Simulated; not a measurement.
# Mg4Ge4O12Zn, a composed functional: a self-consistent calculation at fixed positions

Program: an electronic-structure code (development build), plane waves with its own PAW datasets. The cell is a crystal's, with a point defect. It was generated, and needn't be a real material.

## Input

Lengths are in Å, energies in eV and positions fractional. Keys for the starting density, mixing and convergence are left out.

```yaml
crystal:
  lattice:
    - [7.357204, 4.629862, 0.033313]
    - [-2.310155, 4.383484, -0.050682]
    - [-2.342313, 1.388294, 4.64025]
  atoms:
    - { symbol: Mg, position: [0.176515, 0.457287, 0.075014] }
    - { symbol: Mg, position: [0.682227, 0.983894, 0.055077] }
    - { symbol: Mg, position: [0.335118, 0.046209, 0.917896] }
    - { symbol: Mg, position: [0.814129, 0.509498, 0.916174] }
    - { symbol: Ge, position: [0.086149, 0.765125, 0.482505] }
    - { symbol: Ge, position: [0.574214, 0.272911, 0.466035] }
    - { symbol: Ge, position: [0.413813, 0.777907, 0.486635] }
    - { symbol: Ge, position: [0.931613, 0.225413, 0.555207] }
    - { symbol: O, position: [0.273883, 0.509588, 0.703774] }
    - { symbol: O, position: [0.799668, 0.972202, 0.734401] }
    - { symbol: O, position: [0.101989, 0.959071, 0.752864] }
    - { symbol: O, position: [0.618806, 0.44048, 0.741451] }
    - { symbol: O, position: [0.483942, 0.001105, 0.699381] }
    - { symbol: O, position: [0.970695, 0.478559, 0.716645] }
    - { symbol: O, position: [0.220225, 0.024427, 0.259402] }
    - { symbol: O, position: [0.723128, 0.507705, 0.292027] }
    - { symbol: O, position: [0.400324, 0.567618, 0.295475] }
    - { symbol: O, position: [0.887092, 0.048776, 0.288619] }
    - { symbol: O, position: [0.019336, 0.519706, 0.294513] }
    - { symbol: O, position: [0.509947, 0.045026, 0.266694] }
    - { symbol: Zn, position: [0.53906, 0.398639, 0.987337] }
kpoints:
  mp_grid: { grid: [2, 4, 4], shift: [0.5, 0.0, 0.0] }
magnetization:
  spin_polarized: false
scf:
  occupations: { method: fermi_dirac }
  lower_state_search: "off"
hamiltonian:
  pseudopotentials: { kind: paw }
  xc: { exchange: { pbe: 0.29, rpbe: 0.71 }, correlation: pbe }
basis:
  ecutwfc: 420
```

## Result

- Free energy: -35044.1271 eV per cell, -1668.7680 eV per atom (its zero depends on the PAW datasets)
- Energy extrapolated to zero smearing: -35044.0868 eV per cell
- Valence electrons: 180
- k-points at the start of the run: 16
- Spin: not polarised

Electrons near each atom are the smooth valence density's integral over a sphere (radii in Å: Mg 1.40, Ge 1.40, O 0.95, Zn 1.40). The spheres may overlap, only waves up to 11 Å⁻¹ are summed, and the values aren't ionic charges.

| Atom | Electrons |
|---|---|
| Mg 1 | 9.48 |
| Mg 2 | 9.70 |
| Mg 3 | 9.58 |
| Mg 4 | 9.87 |
| Ge 5 | 14.24 |
| Ge 6 | 14.81 |
| Ge 7 | 15.06 |
| Ge 8 | 15.04 |
| O 9 | 5.84 |
| O 10 | 5.76 |
| O 11 | 5.88 |
| O 12 | 6.09 |
| O 13 | 5.89 |
| O 14 | 5.86 |
| O 15 | 5.85 |
| O 16 | 5.76 |
| O 17 | 5.94 |
| O 18 | 5.79 |
| O 19 | 5.80 |
| O 20 | 5.97 |
| Zn 21 | 13.45 |

Long-wave Fourier components of the smooth valence density, as the integral over the cell of the density times exp(-iG·r), in electrons:

| h k l | d, Å | Re | Im |
|---|---|---|---|
| 1 0 0 | 8.301 | -10.4 | 2.15 |
| 1 0 -1 | 4.687 | -5.89 | 0.08 |
| 0 0 1 | 4.670 | -16.9 | 1.94 |
| 0 1 0 | 4.405 | -4.80 | -9.90 |
| 0 1 1 | 4.330 | -4.21 | -9.09 |
| 1 1 0 | 4.250 | 15.3 | 2.45 |
| 2 0 0 | 4.150 | 18.8 | -2.72 |
| 1 -1 -1 | 3.962 | 13.0 | -7.81 |
| 1 1 1 | 3.727 | -20.2 | 5.07 |
| 2 0 -1 | 3.671 | -24.1 | -6.48 |
| 1 0 1 | 3.647 | -12.6 | 9.83 |
| 1 -1 0 | 3.609 | -23.7 | -10.2 |
| 2 1 0 | 3.367 | -6.63 | 1.31 |
| 2 -1 -1 | 3.114 | -3.66 | 3.01 |

This state isn't known to be the ground state.
